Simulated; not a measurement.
# FO6MgSr2, r2SCAN: a self-consistent calculation at fixed positions

Program: an electronic-structure code (development build), plane waves with its own PAW datasets. The cell is a known structure type with other elements put in, at an estimated volume. It was generated, and needn't be a real material.

## Input

Lengths are in Å, energies in eV and positions fractional. Keys for the starting density, mixing and convergence are left out.

```yaml
crystal:
  lattice:
    - [0.0, 5.525004, 0.0]
    - [5.525004, 0.0, 0.0]
    - [2.762502, 2.762502, -3.929031]
  atoms:
    - { symbol: F, position: [0.0, 0.0, 0.0] }
    - { symbol: O, position: [0.2466, 0.2466, 0.0] }
    - { symbol: O, position: [0.2466, 0.7534, 0.0] }
    - { symbol: O, position: [0.7534, 0.7534, 0.0] }
    - { symbol: O, position: [0.7534, 0.2466, 0.0] }
    - { symbol: Mg, position: [0.5, 0.5, 0.0] }
    - { symbol: O, position: [0.2471, 0.2471, 0.5058] }
    - { symbol: O, position: [0.7529, 0.7529, 0.4942] }
    - { symbol: Sr, position: [0.75, 0.25, 0.5] }
    - { symbol: Sr, position: [0.25, 0.75, 0.5] }
kpoints:
  mp_grid: { grid: [4, 4, 5], shift: [0.0, 0.0, 0.0] }
magnetization:
  spin_polarized: false
scf:
  occupations: { method: cold, width: 0.0668 }
  lower_state_search: "off"
hamiltonian:
  pseudopotentials: { kind: paw }
  xc: r2scan
basis:
  ecutwfc: 500
```

## Result

- Free energy: -13248.5489 eV per cell, -1324.8549 eV per atom (its zero depends on the PAW datasets)
- Energy extrapolated to zero smearing: -13248.5477 eV per cell
- Valence electrons: 73
- k-points at the start of the run: 27
- Spin: not polarised

Electrons near each atom are the smooth valence density's integral over a sphere (radii in Å: F 0.96, O 0.95, Mg 1.40, Sr 1.40). The spheres may overlap, only waves up to 11 Å⁻¹ are summed, and the values aren't ionic charges.

| Atom | Electrons |
|---|---|
| F 1 | 6.40 |
| O 2 | 5.46 |
| O 3 | 5.46 |
| O 4 | 5.46 |
| O 5 | 5.46 |
| Mg 6 | 10.22 |
| O 7 | 5.46 |
| O 8 | 5.46 |
| Sr 9 | 8.01 |
| Sr 10 | 8.01 |

Long-wave Fourier components of the smooth valence density, as its integral over the cell times exp(-iG·r), in electrons:

| h k l | d, Å | Re | Im |
|---|---|---|---|
| 0 1 0 | 4.520 | -1.53 | 0.00 |
| 0 1 1 | 4.520 | -1.53 | 0.00 |
| 1 0 0 | 4.520 | -1.53 | 0.00 |
| 1 0 1 | 4.520 | -1.53 | 0.00 |
| 0 0 1 | 3.929 | 11.6 | 0.00 |
| 1 1 1 | 3.907 | 11.7 | 0.00 |
| 1 -1 0 | 3.907 | 11.7 | 0.00 |
| 1 1 0 | 2.770 | 11.7 | 0.00 |
| 1 1 2 | 2.770 | 11.7 | 0.00 |
| 1 -1 1 | 2.770 | 11.7 | 0.00 |
| 1 -1 -1 | 2.770 | 11.7 | 0.00 |
| 0 2 1 | 2.763 | 11.7 | 0.00 |
| 2 0 1 | 2.763 | 11.7 | 0.00 |
| 0 1 2 | 2.367 | -1.95 | 0.00 |

This state isn't known to be the ground state.
